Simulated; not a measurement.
# Ag4Bi4S8, PBE: a self-consistent calculation at fixed positions

Program: an electronic-structure code (development build), plane waves with its own PAW datasets. The cell is a known structure type with other elements put in, then strained and with its atoms displaced. It was generated, and needn't be a real material.

## Input

Lengths are in Å, energies in eV and positions fractional. Keys for the starting density, mixing and convergence are left out.

```yaml
crystal:
  lattice:
    - [6.554065, 0.066594, 0.135311]
    - [0.042497, 4.158179, 0.04388]
    - [0.320007, 0.162617, 14.856961]
  atoms:
    - { symbol: Ag, position: [0.763353, 0.75354, 0.175751] }
    - { symbol: Ag, position: [0.761634, 0.246621, 0.672195] }
    - { symbol: Ag, position: [0.242586, 0.756879, 0.330894] }
    - { symbol: Ag, position: [0.270179, 0.231075, 0.827438] }
    - { symbol: Bi, position: [0.223153, 0.242415, 0.061839] }
    - { symbol: Bi, position: [0.271271, 0.767328, 0.566919] }
    - { symbol: Bi, position: [0.7303, 0.23567, 0.439991] }
    - { symbol: Bi, position: [0.763206, 0.722772, 0.937454] }
    - { symbol: S, position: [0.64719, 0.238801, 0.105221] }
    - { symbol: S, position: [0.855073, 0.73973, 0.605389] }
    - { symbol: S, position: [0.150245, 0.236122, 0.402802] }
    - { symbol: S, position: [0.344696, 0.759435, 0.892981] }
    - { symbol: S, position: [0.117674, 0.757163, 0.182989] }
    - { symbol: S, position: [0.38448, 0.246853, 0.677077] }
    - { symbol: S, position: [0.641414, 0.755992, 0.315442] }
    - { symbol: S, position: [0.871381, 0.264084, 0.820415] }
kpoints:
  mp_grid: { grid: [3, 4, 2], shift: [0.0, 0.0, 0.5] }
magnetization:
  spin_polarized: false
scf:
  occupations: { method: fermi_dirac, width: 0.0309 }
  lower_state_search: "off"
hamiltonian:
  pseudopotentials: { kind: paw }
  xc: pbe
basis:
  ecutwfc: 420
```

## Result

- Free energy: -87165.5257 eV per cell, -5447.8454 eV per atom (its zero depends on the PAW datasets)
- Energy extrapolated to zero smearing: -87165.5254 eV per cell
- Valence electrons: 184
- k-points at the start of the run: 12
- Spin: not polarised

Electrons near each atom are the smooth valence density's integral over a sphere (radii in Å: Ag 1.40, Bi 1.40, S 1.32). The spheres may overlap, only waves up to 11 Å⁻¹ are summed, and the values aren't ionic charges.

| Atom | Electrons |
|---|---|
| Ag 1 | 18.42 |
| Ag 2 | 18.32 |
| Ag 3 | 18.23 |
| Ag 4 | 18.33 |
| Bi 5 | 12.56 |
| Bi 6 | 12.60 |
| Bi 7 | 12.56 |
| Bi 8 | 12.58 |
| S 9 | 5.25 |
| S 10 | 5.33 |
| S 11 | 5.31 |
| S 12 | 5.36 |
| S 13 | 5.36 |
| S 14 | 5.36 |
| S 15 | 5.37 |
| S 16 | 5.30 |

Long-wave Fourier components of the smooth valence density, as the integral over the cell of the density times exp(-iG·r), in electrons:

| h k l | d, Å | Re | Im |
|---|---|---|---|
| 0 0 1 | 14.845 | -0.87 | 0.76 |
| 0 0 2 | 7.422 | -10.7 | -0.21 |
| 1 0 0 | 6.549 | 1.69 | 0.76 |
| 1 0 1 | 6.086 | 1.74 | -3.53 |
| 1 0 -1 | 5.901 | 0.02 | 3.75 |
| 1 0 2 | 5.016 | 25.0 | -4.40 |
| 0 0 3 | 4.948 | -0.01 | 1.22 |
| 1 0 -2 | 4.812 | -26.0 | 1.83 |
| 0 1 0 | 4.157 | 4.54 | -0.06 |
| 1 0 3 | 4.030 | -4.53 | -1.11 |
| 0 1 1 | 4.025 | 39.5 | -0.89 |
| 0 1 -1 | 3.981 | -44.0 | 0.36 |
| 1 0 -3 | 3.871 | -0.58 | -0.19 |
| 0 0 4 | 3.711 | -35.8 | 1.22 |

This state isn't known to be the ground state.
